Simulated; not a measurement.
# F8Fe2Li2, PBE: a self-consistent calculation at fixed positions

Program: an electronic-structure code (development build), plane waves with its own PAW datasets. The cell is a known structure type with other elements put in, at an estimated volume. It was generated, and needn't be a real material.

## Input

Lengths are in Å, energies in eV and positions fractional. Keys for the starting density, mixing and convergence are left out.

```yaml
crystal:
  lattice:
    - [-5.298349, 0.0, 0.0]
    - [0.0, 0.0, 3.850703]
    - [0.0, 6.753715, 1.925351]
  atoms:
    - { symbol: F, position: [0.9926, 0.0799, 0.8402] }
    - { symbol: F, position: [0.4926, 0.9201, 0.1598] }
    - { symbol: F, position: [0.2764, 0.669, 0.662] }
    - { symbol: F, position: [0.7764, 0.331, 0.338] }
    - { symbol: Fe, position: [0.99884, 0.58647, 0.82706] }
    - { symbol: Fe, position: [0.49884, 0.41353, 0.17294] }
    - { symbol: Li, position: [0.54, 0.15076, 0.69848] }
    - { symbol: Li, position: [0.04, 0.84924, 0.30152] }
    - { symbol: F, position: [0.801, 0.6989, 0.6022] }
    - { symbol: F, position: [0.301, 0.3011, 0.3978] }
    - { symbol: F, position: [0.1645, 0.4689, 0.0622] }
    - { symbol: F, position: [0.6645, 0.5311, 0.9378] }
kpoints:
  mp_grid: { grid: [4, 5, 3], shift: [0.5, 0.0, 0.5] }
magnetization:
  spin_polarized: false
scf:
  occupations: { method: fermi_dirac, width: 0.0295 }
  lower_state_search: "off"
hamiltonian:
  pseudopotentials: { kind: paw }
  xc: pbe
basis:
  ecutwfc: 420
```

## Result

- Free energy: -15839.6889 eV per cell, -1319.9741 eV per atom (its zero depends on the PAW datasets)
- Energy extrapolated to zero smearing: -15839.6618 eV per cell
- Valence electrons: 94
- k-points at the start of the run: 16
- Spin: not polarised

Electrons near each atom are the smooth valence density's integral over a sphere (radii in Å: F 0.96, Fe 1.40, Li 1.40). The spheres may overlap, only waves up to 11 Å⁻¹ are summed, and the values aren't ionic charges.

| Atom | Electrons |
|---|---|
| F 1 | 6.72 |
| F 2 | 6.72 |
| F 3 | 6.68 |
| F 4 | 6.68 |
| Fe 5 | 16.89 |
| Fe 6 | 16.89 |
| Li 7 | 2.31 |
| Li 8 | 2.31 |
| F 9 | 6.69 |
| F 10 | 6.69 |
| F 11 | 6.76 |
| F 12 | 6.76 |

Long-wave Fourier components of the smooth valence density, as its integral over the cell times exp(-iG·r), in electrons:

| h k l | d, Å | Re | Im |
|---|---|---|---|
| 0 0 1 | 6.754 | 13.6 | 0.00 |
| 1 0 1 | 4.169 | -2.29 | 27.7 |
| 1 0 -1 | 4.169 | 2.29 | -27.7 |
| 0 1 0 | 3.703 | -29.8 | 0.00 |
| 0 1 1 | 3.703 | -29.8 | 0.00 |
| 0 0 2 | 3.377 | -15.1 | 0.00 |
| 1 1 0 | 3.035 | -1.37 | 9.83 |
| 1 1 1 | 3.035 | 1.37 | -9.83 |
| 1 -1 0 | 3.035 | 1.37 | -9.83 |
| 1 -1 -1 | 3.035 | -1.37 | 9.83 |
| 0 1 2 | 2.926 | 9.38 | 0.00 |
| 0 1 -1 | 2.926 | 9.38 | 0.00 |
| 1 0 2 | 2.848 | -6.14 | 24.2 |
| 1 0 -2 | 2.848 | 6.14 | -24.2 |

This state isn't known to be the ground state.
